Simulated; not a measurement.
# IrSn, a composed functional: a self-consistent calculation at fixed positions

Program: an electronic-structure code (development build), plane waves with its own PAW datasets. The cell is a known structure type with other elements put in, at an estimated volume. It was generated, and needn't be a real material.

## Input

Lengths are in Å, energies in eV and positions fractional. Keys for the starting density, mixing and convergence are left out.

```yaml
crystal:
  lattice:
    - [0.0, 2.78264166, 2.78264166]
    - [2.78264166, 0.0, 2.78264166]
    - [2.78264166, 2.78264166, 0.0]
  atoms:
    - { symbol: Ir, position: [0.0, 0.0, 0.0] }
    - { symbol: Sn, position: [0.5, 0.5, 0.5] }
kpoints:
  mp_grid: { grid: [6, 6, 6], shift: [0.0, 0.0, 0.0] }
magnetization:
  spin_polarized: false
scf:
  occupations: { method: fermi_dirac }
  lower_state_search: "off"
hamiltonian:
  pseudopotentials: { kind: paw }
  xc: { exchange: { rpbe: 0.41, b88: 0.59 }, correlation: pbesol }
basis:
  ecutwfc: 420
```

## Result

- Free energy: -18028.0002 eV per cell, -9014.0001 eV per atom (its zero depends on the PAW datasets)
- Energy extrapolated to zero smearing: -18027.9819 eV per cell
- Valence electrons: 31
- k-points at the start of the run: 16
- Spin: not polarised

Electrons near each atom are the smooth valence density's integral over a sphere (radii in Å: Ir 1.40, Sn 1.40). The spheres may overlap, only waves up to 11 Å⁻¹ are summed, and the values aren't ionic charges.

| Atom | Electrons |
|---|---|
| Ir 1 | 15.90 |
| Sn 2 | 12.28 |

Long-wave Fourier components of the smooth valence density, as its integral over the cell times exp(-iG·r), in electrons:

| h k l | d, Å | Re | Im |
|---|---|---|---|
| 1 1 1 | 3.213 | 2.07 | 0.00 |
| 0 1 0 | 3.213 | 2.07 | 0.00 |
| 1 0 0 | 3.213 | 2.07 | 0.00 |
| 0 0 1 | 3.213 | 2.07 | 0.00 |
| 0 1 1 | 2.783 | 16.8 | 0.00 |
| 1 0 1 | 2.783 | 16.8 | 0.00 |
| 1 1 0 | 2.783 | 16.8 | 0.00 |
| 1 2 1 | 1.968 | 10.7 | 0.00 |
| 2 1 1 | 1.968 | 10.7 | 0.00 |
| 0 1 -1 | 1.968 | 10.7 | 0.00 |
| 1 0 -1 | 1.968 | 10.7 | 0.00 |
| 1 1 2 | 1.968 | 10.7 | 0.00 |
| 1 -1 0 | 1.968 | 10.7 | 0.00 |
| 0 2 1 | 1.678 | -0.12 | 0.00 |

This state isn't known to be the ground state.
